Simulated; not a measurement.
# Pd4Se8, PBE: a self-consistent calculation at fixed positions

Program: an electronic-structure code (development build), plane waves with its own PAW datasets. The cell is disordered. It was generated, and needn't be a real material.

## Input

Lengths are in Å, energies in eV and positions fractional. Keys for the starting density, mixing and convergence are left out.

```yaml
crystal:
  lattice:
    - [6.523511, 0.252492, -0.590857]
    - [0.414812, 5.519322, 1.661654]
    - [-0.180655, 0.364449, 7.537802]
  atoms:
    - { symbol: Pd, position: [0.428297, 0.912618, 0.987143] }
    - { symbol: Pd, position: [0.577428, 0.621546, 0.398908] }
    - { symbol: Pd, position: [0.270465, 0.057083, 0.364975] }
    - { symbol: Pd, position: [0.054624, 0.926601, 0.71011] }
    - { symbol: Se, position: [0.731397, 0.25452, 0.765971] }
    - { symbol: Se, position: [0.122484, 0.456004, 0.013275] }
    - { symbol: Se, position: [0.992153, 0.49828, 0.337195] }
    - { symbol: Se, position: [0.907546, 0.998775, 0.136314] }
    - { symbol: Se, position: [0.313789, 0.318572, 0.63346] }
    - { symbol: Se, position: [0.547581, 0.379931, 0.040593] }
    - { symbol: Se, position: [0.658634, 0.743295, 0.739313] }
    - { symbol: Se, position: [0.702657, 0.122918, 0.415282] }
kpoints:
  mp_grid: { grid: [3, 4, 3], shift: [0.0, 0.0, 0.0] }
magnetization:
  spin_polarized: false
scf:
  occupations: { method: fermi_dirac }
  lower_state_search: "off"
hamiltonian:
  pseudopotentials: { kind: paw }
  xc: pbe
basis:
  ecutwfc: 420
```

## Result

- Free energy: -71639.1758 eV per cell, -5969.9313 eV per atom (its zero depends on the PAW datasets)
- Energy extrapolated to zero smearing: -71639.0341 eV per cell
- Valence electrons: 200
- k-points at the start of the run: 19
- Spin: not polarised

Electrons near each atom are the smooth valence density's integral over a sphere (radii in Å: Pd 1.40, Se 1.40). The spheres may overlap, only waves up to 11 Å⁻¹ are summed, and the values aren't ionic charges.

| Atom | Electrons |
|---|---|
| Pd 1 | 16.93 |
| Pd 2 | 16.97 |
| Pd 3 | 16.95 |
| Pd 4 | 16.95 |
| Se 5 | 14.78 |
| Se 6 | 14.67 |
| Se 7 | 14.72 |
| Se 8 | 14.73 |
| Se 9 | 14.75 |
| Se 10 | 14.76 |
| Se 11 | 14.77 |
| Se 12 | 14.75 |

Long-wave Fourier components of the smooth valence density, as the integral over the cell of the density times exp(-iG·r), in electrons:

| h k l | d, Å | Re | Im |
|---|---|---|---|
| 0 0 1 | 7.043 | -3.00 | -0.68 |
| 1 0 0 | 6.461 | -12.0 | 8.73 |
| 0 1 0 | 5.408 | 10.2 | -15.3 |
| 0 1 1 | 5.250 | -5.61 | 7.89 |
| 1 0 -1 | 5.157 | 3.88 | 2.07 |
| 1 0 1 | 4.444 | -4.05 | -10.4 |
| 1 1 0 | 4.434 | 1.89 | -3.92 |
| 1 1 1 | 4.101 | -0.58 | 16.8 |
| 1 -1 -1 | 4.048 | -19.7 | -4.30 |
| 1 -1 0 | 3.909 | 10.1 | -1.11 |
| 0 1 -1 | 3.716 | 0.86 | -1.62 |
| 0 1 2 | 3.565 | -19.4 | -12.9 |
| 0 0 2 | 3.522 | -0.32 | 11.5 |
| 1 1 -1 | 3.480 | 11.2 | -1.08 |

This state isn't known to be the ground state.
